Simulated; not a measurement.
# W2C2, PBE: a self-consistent calculation at fixed positions

Program: an electronic-structure code (development build), plane waves with its own PAW datasets. The cell is strained, with displaced atoms. It was generated, and needn't be a real material.

## Input

Lengths are in Å, energies in eV and positions fractional. Keys for the starting density, mixing and convergence are left out.

```yaml
crystal:
  lattice:
    - [2.987608, -0.027618, 0.002311]
    - [-1.515465, 2.600226, 2.795076]
    - [1.519979, -2.420369, 2.637905]
  atoms:
    - { symbol: W, position: [0.002097, 0.992823, 0.99765] }
    - { symbol: W, position: [0.997869, 0.507998, 0.501749] }
    - { symbol: C, position: [0.656208, 0.416543, 0.097104] }
    - { symbol: C, position: [0.663657, 0.915808, 0.58126] }
kpoints:
  mp_grid: { grid: [7, 5, 5], shift: [0.0, 0.0, 0.5] }
magnetization:
  spin_polarized: false
scf:
  occupations: { method: fermi_dirac, width: 0.075 }
  lower_state_search: "off"
hamiltonian:
  pseudopotentials: { kind: paw }
  xc: pbe
basis:
  ecutwfc: 420
```

## Result

- Free energy: -21271.5436 eV per cell, -5317.8859 eV per atom (its zero depends on the PAW datasets)
- Energy extrapolated to zero smearing: -21271.5366 eV per cell
- Valence electrons: 36
- k-points at the start of the run: 88
- Spin: not polarised

Electrons near each atom are the smooth valence density's integral over a sphere (radii in Å: W 1.40, C 1.06). The spheres may overlap, only waves up to 11 Å⁻¹ are summed, and the values aren't ionic charges.

| Atom | Electrons |
|---|---|
| W 1 | 13.12 |
| W 2 | 13.15 |
| C 3 | 4.17 |
| C 4 | 4.21 |

Long-wave Fourier components of the smooth valence density, as its integral over the cell times exp(-iG·r), in electrons:

| h k l | d, Å | Re | Im |
|---|---|---|---|
| 0 1 0 | 3.795 | -0.01 | 0.90 |
| 0 0 1 | 3.557 | -0.15 | -0.01 |
| 0 1 1 | 2.712 | 8.66 | 0.14 |
| 1 0 1 | 2.619 | 0.11 | -0.01 |
| 1 -1 0 | 2.614 | 0.10 | -0.75 |
| 1 -1 1 | 2.584 | 10.1 | -3.38 |
| 1 0 0 | 2.541 | 9.73 | 3.24 |
| 0 1 -1 | 2.492 | 9.71 | -3.34 |
| 1 -2 0 | 1.901 | 7.95 | 2.01 |
| 0 2 0 | 1.898 | 8.00 | 1.90 |
| 1 1 1 | 1.888 | 7.94 | -1.89 |
| 1 -2 1 | 1.849 | 0.02 | -0.67 |
| 1 0 2 | 1.842 | 7.48 | 1.73 |
| 1 -1 -1 | 1.823 | 7.32 | -1.58 |

This state isn't known to be the ground state.
